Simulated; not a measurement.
# Tm4Te8, PBE: a self-consistent calculation at fixed positions

Program: an electronic-structure code (development build), plane waves with its own PAW datasets. The cell is a known structure type with other elements put in, at an estimated volume. It was generated, and needn't be a real material.

## Input

Lengths are in Å, energies in eV and positions fractional. Keys for the starting density, mixing and convergence are left out.

```yaml
crystal:
  lattice:
    - [0.0, 12.180471, 0.0]
    - [4.13632289, 0.0, 0.0]
    - [2.06816144, 3.04511775, -6.93992315]
  atoms:
    - { symbol: Tm, position: [0.0674, 0.1348, 0.7304], spin: 2.0 }
    - { symbol: Tm, position: [0.5674, 0.1348, 0.7304], spin: -2.0 }
    - { symbol: Tm, position: [0.4326, 0.8652, 0.2696], spin: 2.0 }
    - { symbol: Tm, position: [0.9326, 0.8652, 0.2696], spin: -2.0 }
    - { symbol: Te, position: [0.3755, 0.5, 0.0], spin: 0.0 }
    - { symbol: Te, position: [0.8755, 0.5, 0.0], spin: 0.0 }
    - { symbol: Te, position: [0.1245, 0.5, 0.0], spin: 0.0 }
    - { symbol: Te, position: [0.6245, 0.5, 0.0], spin: 0.0 }
    - { symbol: Te, position: [0.14885, 0.7977, 0.4046], spin: 0.0 }
    - { symbol: Te, position: [0.64885, 0.7977, 0.4046], spin: 0.0 }
    - { symbol: Te, position: [0.35115, 0.2023, 0.5954], spin: 0.0 }
    - { symbol: Te, position: [0.85115, 0.2023, 0.5954], spin: 0.0 }
kpoints:
  mp_grid: { grid: [2, 5, 3], shift: [0.5, 0.5, 0.5] }
magnetization:
  spin_polarized: true
scf:
  occupations: { method: cold, width: 0.0131 }
hamiltonian:
  pseudopotentials: { kind: paw }
  xc: pbe
basis:
  ecutwfc: 420
```

## Result

- Free energy: -107497.6677 eV per cell, -8958.1390 eV per atom (its zero depends on the PAW datasets)
- Energy extrapolated to zero smearing: -107497.6674 eV per cell
- Valence electrons: 220
- k-points at the start of the run: 15
- Spin: collinear

Electrons near each atom are the smooth valence density's integral over a sphere (radii in Å: Tm 1.40, Te 1.40). The spheres may overlap, only waves up to 11 Å⁻¹ are summed, and the values aren't ionic charges. The spin moments are the program's own, from other spheres that don't overlap.

| Atom | Electrons | Spin moment, μB |
|---|---|---|
| Tm 1 | 20.84 | 1.47 |
| Tm 2 | 20.84 | -1.47 |
| Tm 3 | 20.84 | 1.47 |
| Tm 4 | 20.84 | -1.47 |
| Te 5 | 14.13 | 0.01 |
| Te 6 | 14.13 | 0.00 |
| Te 7 | 14.13 | 0.01 |
| Te 8 | 14.13 | 0.00 |
| Te 9 | 14.15 | 0.02 |
| Te 10 | 14.15 | -0.01 |
| Te 11 | 14.15 | 0.02 |
| Te 12 | 14.15 | -0.01 |

Long-wave Fourier components of the smooth valence density, as its integral over the cell times exp(-iG·r), in electrons:

| h k l | d, Å | Re | Im |
|---|---|---|---|
| 0 0 1 | 6.940 | -0.65 | 0.00 |
| 2 0 0 | 5.577 | 37.5 | 0.00 |
| 2 0 1 | 5.577 | 37.5 | 0.00 |
| 0 1 0 | 3.964 | 15.3 | 0.00 |
| 0 1 1 | 3.964 | 15.3 | 0.00 |
| 2 0 2 | 3.684 | -22.6 | 0.00 |
| 2 0 -1 | 3.684 | -22.6 | 0.00 |
| 0 0 2 | 3.470 | -8.37 | 0.00 |
| 2 1 1 | 3.422 | 25.1 | 0.00 |
| 2 -1 0 | 3.422 | 25.1 | 0.00 |
| 0 1 2 | 3.084 | -121 | 0.00 |
| 0 1 -1 | 3.084 | -121 | 0.00 |
| 2 1 2 | 3.069 | 23.5 | 0.00 |
| 2 -1 -1 | 3.069 | 23.5 | 0.00 |

This state isn't known to be the ground state. An open f shell has many self-consistent states, and a run often ends in a higher one.
